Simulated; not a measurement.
# O4Se4TiEr4, a composed functional: a self-consistent calculation at fixed positions

Program: an electronic-structure code (development build), plane waves with its own PAW datasets. The cell is a known structure type with other elements put in, then strained and with its atoms displaced. It was generated, and needn't be a real material.

## Input

Lengths are in Å, energies in eV and positions fractional. Keys for the starting density, mixing and convergence are left out.

```yaml
crystal:
  lattice:
    - [-0.070158, 3.727658, -0.045984]
    - [7.177946, -2.011083, 0.033523]
    - [-3.142293, 2.032391, -8.210168]
  atoms:
    - { symbol: O, position: [0.298441, 0.029451, 0.398926] }
    - { symbol: O, position: [0.684579, 0.956323, 0.589182] }
    - { symbol: Se, position: [0.615076, 0.233721, 0.989314] }
    - { symbol: Se, position: [0.372533, 0.778848, 0.021281] }
    - { symbol: Se, position: [0.112801, 0.61211, 0.36652] }
    - { symbol: Se, position: [0.874355, 0.391151, 0.627799] }
    - { symbol: Ti, position: [0.988968, 0.994641, 0.996908] }
    - { symbol: Er, position: [0.467801, 0.27824, 0.329208] }
    - { symbol: Er, position: [0.517049, 0.717651, 0.667258] }
    - { symbol: O, position: [0.963018, 0.110504, 0.220535] }
    - { symbol: O, position: [0.050796, 0.888663, 0.784349] }
    - { symbol: Er, position: [0.790257, 0.872308, 0.320676] }
    - { symbol: Er, position: [0.230748, 0.120902, 0.678058] }
kpoints:
  mp_grid: { grid: [5, 3, 3], shift: [0.5, 0.5, 0.5] }
magnetization:
  spin_polarized: false
scf:
  occupations: { method: fermi_dirac }
  lower_state_search: "off"
hamiltonian:
  pseudopotentials: { kind: paw }
  xc:
    exchange: { pbe: { weight: 1.0, kappa: 0.555, mu: 0.1609 } }
    correlation: { pbe: { weight: 1.0, beta: 0.0362 } }
basis:
  ecutwfc: 420
```

## Result

- Free energy: -74645.5291 eV per cell, -5741.9638 eV per atom (its zero depends on the PAW datasets)
- Energy extrapolated to zero smearing: -74644.4894 eV per cell
- Valence electrons: 188
- k-points at the start of the run: 23
- Spin: not polarised

Electrons near each atom are the smooth valence density's integral over a sphere (radii in Å: O 0.95, Se 1.40, Ti 1.40, Er 1.40). The spheres may overlap, only waves up to 11 Å⁻¹ are summed, and the values aren't ionic charges.

| Atom | Electrons |
|---|---|
| O 1 | 5.79 |
| O 2 | 5.79 |
| Se 3 | 15.13 |
| Se 4 | 15.19 |
| Se 5 | 15.15 |
| Se 6 | 15.15 |
| Ti 7 | 12.18 |
| Er 8 | 20.27 |
| Er 9 | 20.26 |
| O 10 | 5.82 |
| O 11 | 5.86 |
| Er 12 | 20.40 |
| Er 13 | 20.27 |

Long-wave Fourier components of the smooth valence density, as its integral over the cell times exp(-iG·r), in electrons:

| h k l | d, Å | Re | Im |
|---|---|---|---|
| 0 0 1 | 8.181 | -24.5 | -1.86 |
| 0 1 0 | 6.673 | 32.6 | 1.43 |
| 0 1 -1 | 6.405 | 14.7 | -0.36 |
| 0 1 1 | 4.453 | 11.3 | -0.92 |
| 0 1 -2 | 4.219 | 0.45 | -0.83 |
| 0 0 2 | 4.090 | -12.9 | -1.38 |
| 1 -1 1 | 3.622 | -14.0 | -1.79 |
| 0 2 -1 | 3.564 | -21.1 | -0.20 |
| 1 0 0 | 3.533 | -11.3 | -1.86 |
| 1 -1 0 | 3.442 | 6.41 | -4.52 |
| 1 0 1 | 3.430 | 3.91 | -2.20 |
| 0 2 0 | 3.336 | -28.4 | 2.23 |
| 0 2 -2 | 3.202 | 11.3 | 2.76 |
| 1 -1 2 | 3.195 | -10.4 | 4.61 |

This state isn't known to be the ground state.
